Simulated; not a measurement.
# CdCO2, r2SCAN: a self-consistent calculation at fixed positions

Program: an electronic-structure code (development build), plane waves with its own PAW datasets. The cell is a known structure type with other elements put in, at an estimated volume. It was generated, and needn't be a real material.

## Input

Lengths are in Å, energies in eV and positions fractional. Keys for the starting density, mixing and convergence are left out.

```yaml
crystal:
  lattice:
    - [3.501345, 0.0, 0.0]
    - [-1.750673, 3.032259, 0.0]
    - [0.0, -2.021502, 4.810106]
  atoms:
    - { symbol: Cd, position: [0.0, 0.0, 0.0] }
    - { symbol: C, position: [0.5, 0.0, 0.5] }
    - { symbol: O, position: [0.4175, 0.835, 0.2525] }
    - { symbol: O, position: [0.5825, 0.165, 0.7475] }
kpoints:
  mp_grid: { grid: [6, 6, 4], shift: [0.0, 0.5, 0.0] }
magnetization:
  spin_polarized: false
scf:
  occupations: { method: cold, width: 0.0833 }
  lower_state_search: "off"
hamiltonian:
  pseudopotentials: { kind: paw }
  xc: r2scan
basis:
  ecutwfc: 500
```

## Result

- Free energy: -9651.2912 eV per cell, -2412.8228 eV per atom (its zero depends on the PAW datasets)
- Energy extrapolated to zero smearing: -9651.2914 eV per cell
- Valence electrons: 36
- k-points at the start of the run: 45
- Spin: not polarised

Electrons near each atom are the smooth valence density's integral over a sphere (radii in Å: Cd 1.40, C 1.06, O 0.95). The spheres may overlap, only waves up to 11 Å⁻¹ are summed, and the values aren't ionic charges.

| Atom | Electrons |
|---|---|
| Cd 1 | 18.84 |
| C 2 | 5.83 |
| O 3 | 6.05 |
| O 4 | 6.05 |

Long-wave Fourier components of the smooth valence density, as its integral over the cell times exp(-iG·r), in electrons:

| h k l | d, Å | Re | Im |
|---|---|---|---|
| 0 0 1 | 4.810 | 13.7 | 0.00 |
| 0 1 -1 | 2.967 | 3.79 | 0.00 |
| 1 0 0 | 2.967 | 3.79 | 0.00 |
| 1 -1 0 | 2.967 | 3.79 | 0.00 |
| 0 1 0 | 2.795 | 19.1 | 0.00 |
| 1 0 -1 | 2.795 | 19.1 | 0.00 |
| 1 -1 1 | 2.795 | 19.1 | 0.00 |
| 0 0 2 | 2.405 | 5.49 | 0.00 |
| 0 1 -2 | 2.321 | 9.03 | 0.00 |
| 1 0 1 | 2.321 | 9.03 | 0.00 |
| 1 -1 -1 | 2.321 | 9.03 | 0.00 |
| 1 0 -2 | 2.091 | 14.0 | 0.00 |
| 1 -1 2 | 2.091 | 14.0 | 0.00 |
| 0 1 1 | 2.091 | 14.0 | 0.00 |

This state isn't known to be the ground state.
